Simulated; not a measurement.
# Sr4Li4Sb4, r2SCAN: a self-consistent calculation at fixed positions

Program: an electronic-structure code (development build), plane waves with its own PAW datasets. The cell is a slab in vacuum. It was generated, and needn't be a real material.

## Input

Lengths are in Å, energies in eV and positions fractional. Keys for the starting density, mixing and convergence are left out.

```yaml
crystal:
  lattice:
    - [8.084185, 0.0, 0.0]
    - [0.055627, -8.481136, 0.0]
    - [0.0, 0.0, 16.976845]
  atoms:
    - { symbol: Sr, position: [0.977654, 0.292619, 0.06721] }
    - { symbol: Sr, position: [0.491868, 0.808035, 0.212202] }
    - { symbol: Sr, position: [0.512629, 0.204084, 0.068612] }
    - { symbol: Sr, position: [0.984785, 0.728742, 0.196679] }
    - { symbol: Li, position: [0.369559, 0.469345, 0.215019] }
    - { symbol: Li, position: [0.1398, 0.923859, 0.064153] }
    - { symbol: Li, position: [0.847245, 0.108934, 0.211649] }
    - { symbol: Li, position: [0.629422, 0.580202, 0.075266] }
    - { symbol: Sb, position: [0.262247, 0.628712, 0.058053] }
    - { symbol: Sb, position: [0.20069, 0.115948, 0.212727] }
    - { symbol: Sb, position: [0.782906, 0.892605, 0.077355] }
    - { symbol: Sb, position: [0.716394, 0.440732, 0.213477] }
kpoints:
  mp_grid: { grid: [3, 2, 1], shift: [0.0, 0.5, 0.0] }
magnetization:
  spin_polarized: false
scf:
  occupations: { method: methfessel_paxton, width: 0.0147 }
  lower_state_search: "off"
hamiltonian:
  pseudopotentials: { kind: paw }
  xc: r2scan
basis:
  ecutwfc: 500
```

## Result

- Free energy: -41043.2622 eV per cell, -3420.2719 eV per atom (its zero depends on the PAW datasets)
- Energy extrapolated to zero smearing: -41043.2622 eV per cell
- Valence electrons: 112
- k-points at the start of the run: 3
- Spin: not polarised

Electrons near each atom are the smooth valence density's integral over a sphere (radii in Å: Sr 1.40, Li 1.40, Sb 1.40). The spheres may overlap, only waves up to 11 Å⁻¹ are summed, and the values aren't ionic charges.

| Atom | Electrons |
|---|---|
| Sr 1 | 7.97 |
| Sr 2 | 7.98 |
| Sr 3 | 7.95 |
| Sr 4 | 8.06 |
| Li 5 | 2.47 |
| Li 6 | 2.59 |
| Li 7 | 2.52 |
| Li 8 | 2.59 |
| Sb 9 | 13.09 |
| Sb 10 | 13.09 |
| Sb 11 | 13.20 |
| Sb 12 | 13.16 |

Long-wave Fourier components of the smooth valence density, as the integral over the cell of the density times exp(-iG·r), in electrons:

| h k l | d, Å | Re | Im |
|---|---|---|---|
| 0 0 1 | 16.977 | 63.3 | -75.6 |
| 0 0 2 | 8.488 | -11.4 | -63.1 |
| 0 1 0 | 8.481 | 0.21 | 4.92 |
| 1 0 0 | 8.084 | 2.67 | 2.40 |
| 0 1 1 | 7.587 | 1.76 | 5.43 |
| 0 1 -1 | 7.587 | -0.56 | 6.22 |
| 1 0 1 | 7.299 | 5.56 | -0.66 |
| 1 0 -1 | 7.299 | -0.68 | 2.31 |
| 0 1 2 | 6.000 | 5.27 | 3.35 |
| 0 1 -2 | 6.000 | -4.42 | 7.20 |
| 1 1 0 | 5.871 | 6.00 | -3.38 |
| 1 0 2 | 5.854 | 4.60 | -5.34 |
| 1 0 -2 | 5.854 | -2.84 | 0.51 |
| 1 -1 0 | 5.832 | 6.08 | -1.55 |

This state isn't known to be the ground state.
